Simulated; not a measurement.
# BiLuPd, HSE06: a self-consistent calculation at fixed positions

Program: an electronic-structure code (development build), plane waves with its own PAW datasets. The cell is a known structure type with other elements put in, at an estimated volume. It was generated, and needn't be a real material.

## Input

Lengths are in Å, energies in eV and positions fractional. Keys for the starting density, mixing and convergence are left out.

```yaml
crystal:
  lattice:
    - [0.0, 3.3386871, 3.3386871]
    - [3.3386871, 0.0, 3.3386871]
    - [3.3386871, 3.3386871, 0.0]
  atoms:
    - { symbol: Bi, position: [0.0, 0.0, 0.0], spin: 0.0 }
    - { symbol: Lu, position: [0.5, 0.5, 0.5], spin: 0.0 }
    - { symbol: Pd, position: [0.25, 0.25, 0.25], spin: 1.0 }
kpoints:
  mp_grid: { grid: [3, 3, 3], shift: [0, 0, 0] }
magnetization:
  spin_polarized: true
scf:
  occupations: { method: fermi_dirac }
hamiltonian:
  pseudopotentials: { kind: paw }
  xc: hse06
basis:
  ecutwfc: 420
```

## Result

The hybrid ran on the mesh above. Its free energy and density were then corrected to a 5×5×5 mesh, by adding the change that a PBE run showed between the two meshes.

- Free energy: -34110.9086 eV per cell, -11370.3029 eV per atom (its zero depends on the PAW datasets)
- Valence electrons: 58
- k-points at the start of the run: 4
- Spin: collinear, with every site's spin moment under 0.01 μB

Electrons near each atom are the smooth valence density's integral over a sphere (radii in Å: Bi 1.40, Lu 1.40, Pd 1.40). The spheres may overlap, only waves up to 11 Å⁻¹ are summed, and the values aren't ionic charges.

| Atom | Electrons |
|---|---|
| Bi 1 | 12.98 |
| Lu 2 | 22.78 |
| Pd 3 | 17.46 |

Long-wave Fourier components of the smooth valence density, as its integral over the cell times exp(-iG·r), in electrons:

| h k l | d, Å | Re | Im |
|---|---|---|---|
| 0 1 0 | 3.855 | -9.42 | -13.8 |
| 1 0 0 | 3.855 | -9.42 | -13.8 |
| 0 0 1 | 3.855 | -9.42 | -13.8 |
| 1 1 1 | 3.855 | -9.42 | 13.8 |
| 0 1 1 | 3.339 | 14.3 | 0.00 |
| 1 0 1 | 3.339 | 14.3 | 0.00 |
| 1 1 0 | 3.339 | 14.3 | 0.00 |
| 1 -1 0 | 2.361 | 29.5 | 0.00 |
| 0 1 -1 | 2.361 | 29.5 | 0.00 |
| 1 0 -1 | 2.361 | 29.5 | 0.00 |
| 1 1 2 | 2.361 | 29.5 | 0.00 |
| 1 2 1 | 2.361 | 29.5 | 0.00 |
| 2 1 1 | 2.361 | 29.5 | 0.00 |
| 0 2 1 | 2.013 | -8.29 | 7.38 |

This state isn't known to be the ground state.
